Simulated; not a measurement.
# Hf2AuN3Cl2, a composed functional: a self-consistent calculation at fixed positions

Program: an electronic-structure code (development build), plane waves with its own PAW datasets. The cell is a stack of two films. It was generated, and needn't be a real material.

## Input

Lengths are in Å, energies in eV and positions fractional. Keys for the starting density, mixing and convergence are left out.

```yaml
crystal:
  lattice:
    - [5.777782, -0.034075, -0.026597]
    - [-0.007149, -5.020576, 0.02422]
    - [-0.030735, -0.032404, 6.654719]
  atoms:
    - { symbol: Hf, position: [0.186526, 0.398508, 0.059621] }
    - { symbol: Hf, position: [0.629482, 0.40254, 0.24275] }
    - { symbol: Au, position: [0.915223, 0.878908, 0.16362] }
    - { symbol: "N", position: [0.176289, 0.421853, 0.51123] }
    - { symbol: "N", position: [0.939245, 0.685266, 0.517376] }
    - { symbol: "N", position: [0.470032, 0.192695, 0.524326] }
    - { symbol: Cl, position: [0.413512, 0.648022, 0.795909] }
    - { symbol: Cl, position: [0.959302, 0.179757, 0.798035] }
kpoints:
  mp_grid: { grid: [3, 4, 3], shift: [0.5, 0.5, 0.0] }
magnetization:
  spin_polarized: false
scf:
  occupations: { method: cold, width: 0.1341 }
  lower_state_search: "off"
hamiltonian:
  pseudopotentials: { kind: paw }
  xc:
    exchange: { pbe: { weight: 1.0, kappa: 0.47, mu: 0.1002 } }
    correlation: lda
basis:
  ecutwfc: 420
```

## Result

- Free energy: -47571.0723 eV per cell, -5946.3840 eV per atom (its zero depends on the PAW datasets)
- Energy extrapolated to zero smearing: -47571.0659 eV per cell
- Valence electrons: 100
- k-points at the start of the run: 18
- Spin: not polarised

Electrons near each atom are the smooth valence density's integral over a sphere (radii in Å: Hf 1.40, Au 1.40, N 1.02, Cl 1.28). The spheres may overlap, only waves up to 11 Å⁻¹ are summed, and the values aren't ionic charges.

| Atom | Electrons |
|---|---|
| Hf 1 | 23.83 |
| Hf 2 | 23.72 |
| Au 3 | 17.73 |
| N 4 | 4.23 |
| N 5 | 4.21 |
| N 6 | 4.28 |
| Cl 7 | 6.11 |
| Cl 8 | 6.14 |

Long-wave Fourier components of the smooth valence density, as its integral over the cell times exp(-iG·r), in electrons:

| h k l | d, Å | Re | Im |
|---|---|---|---|
| 0 0 1 | 6.654 | 21.4 | -33.3 |
| 1 0 0 | 5.778 | 9.73 | -0.79 |
| 0 1 0 | 5.020 | -28.8 | -17.4 |
| 1 0 -1 | 4.383 | -3.89 | -11.5 |
| 1 0 1 | 4.343 | 28.1 | -9.95 |
| 0 1 1 | 4.027 | -14.2 | 7.83 |
| 0 1 -1 | 3.989 | -0.38 | -17.4 |
| 1 1 0 | 3.798 | 5.37 | 22.5 |
| 1 -1 0 | 3.781 | 21.6 | 1.46 |
| 0 0 2 | 3.327 | -7.11 | -23.3 |
| 1 -1 -1 | 3.307 | 32.4 | 34.1 |
| 1 1 1 | 3.300 | 10.5 | -3.83 |
| 1 1 -1 | 3.297 | -16.9 | 16.0 |
| 1 -1 1 | 3.269 | -9.25 | 6.32 |

This state isn't known to be the ground state.
